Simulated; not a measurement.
# B4Ir4, a composed functional: a self-consistent calculation at fixed positions

Program: an electronic-structure code (development build), plane waves with its own PAW datasets. The cell is a known structure type with other elements put in, at an estimated volume. It was generated, and needn't be a real material.

## Input

Lengths are in Å, energies in eV and positions fractional. Keys for the starting density, mixing and convergence are left out.

```yaml
crystal:
  lattice:
    - [4.94291549, 0.0, 0.0]
    - [0.0, 2.85564999, 0.0]
    - [0.0, 0.0, 5.57878909]
  atoms:
    - { symbol: B, position: [0.19, 0.25, 0.57] }
    - { symbol: B, position: [0.31, 0.75, 0.07] }
    - { symbol: B, position: [0.69, 0.25, 0.93] }
    - { symbol: B, position: [0.81, 0.75, 0.43] }
    - { symbol: Ir, position: [0.005, 0.25, 0.2] }
    - { symbol: Ir, position: [0.495, 0.75, 0.7] }
    - { symbol: Ir, position: [0.505, 0.25, 0.3] }
    - { symbol: Ir, position: [0.995, 0.75, 0.8] }
kpoints:
  mp_grid: { grid: [4, 6, 3], shift: [0.0, 0.0, 0.5] }
magnetization:
  spin_polarized: false
scf:
  occupations: { method: cold, width: 0.0316 }
  lower_state_search: "off"
hamiltonian:
  pseudopotentials: { kind: paw }
  xc: { exchange: { pbe: 0.48, slater: 0.52 }, correlation: vwn5 }
basis:
  ecutwfc: 420
```

## Result

- Free energy: -47968.3550 eV per cell, -5996.0444 eV per atom (its zero depends on the PAW datasets)
- Energy extrapolated to zero smearing: -47968.3552 eV per cell
- Valence electrons: 80
- k-points at the start of the run: 24
- Spin: not polarised

Electrons near each atom are the smooth valence density's integral over a sphere (radii in Å: B 1.15, Ir 1.40). The spheres may overlap, only waves up to 11 Å⁻¹ are summed, and the values aren't ionic charges.

| Atom | Electrons |
|---|---|
| B 1 | 3.33 |
| B 2 | 3.33 |
| B 3 | 3.33 |
| B 4 | 3.33 |
| Ir 5 | 16.82 |
| Ir 6 | 16.82 |
| Ir 7 | 16.82 |
| Ir 8 | 16.82 |

Long-wave Fourier components of the smooth valence density, as its integral over the cell times exp(-iG·r), in electrons:

| h k l | d, Å | Re | Im |
|---|---|---|---|
| 1 0 1 | 3.700 | 12.1 | 0.00 |
| 1 0 -1 | 3.700 | 12.1 | 0.00 |
| 0 0 2 | 2.789 | -26.8 | 0.00 |
| 0 1 1 | 2.542 | -29.7 | 0.00 |
| 0 1 -1 | 2.542 | 29.7 | 0.00 |
| 2 0 0 | 2.471 | 28.9 | 0.00 |
| 1 0 2 | 2.429 | -3.09 | 0.00 |
| 1 0 -2 | 2.429 | 3.09 | 0.00 |
| 1 1 1 | 2.261 | 2.31 | 0.00 |
| 1 1 -1 | 2.261 | 2.31 | 0.00 |
| 1 -1 1 | 2.261 | -2.31 | 0.00 |
| 1 -1 -1 | 2.261 | -2.31 | 0.00 |
| 2 0 1 | 2.260 | -0.75 | 0.00 |
| 2 0 -1 | 2.260 | 0.75 | 0.00 |

This state isn't known to be the ground state.
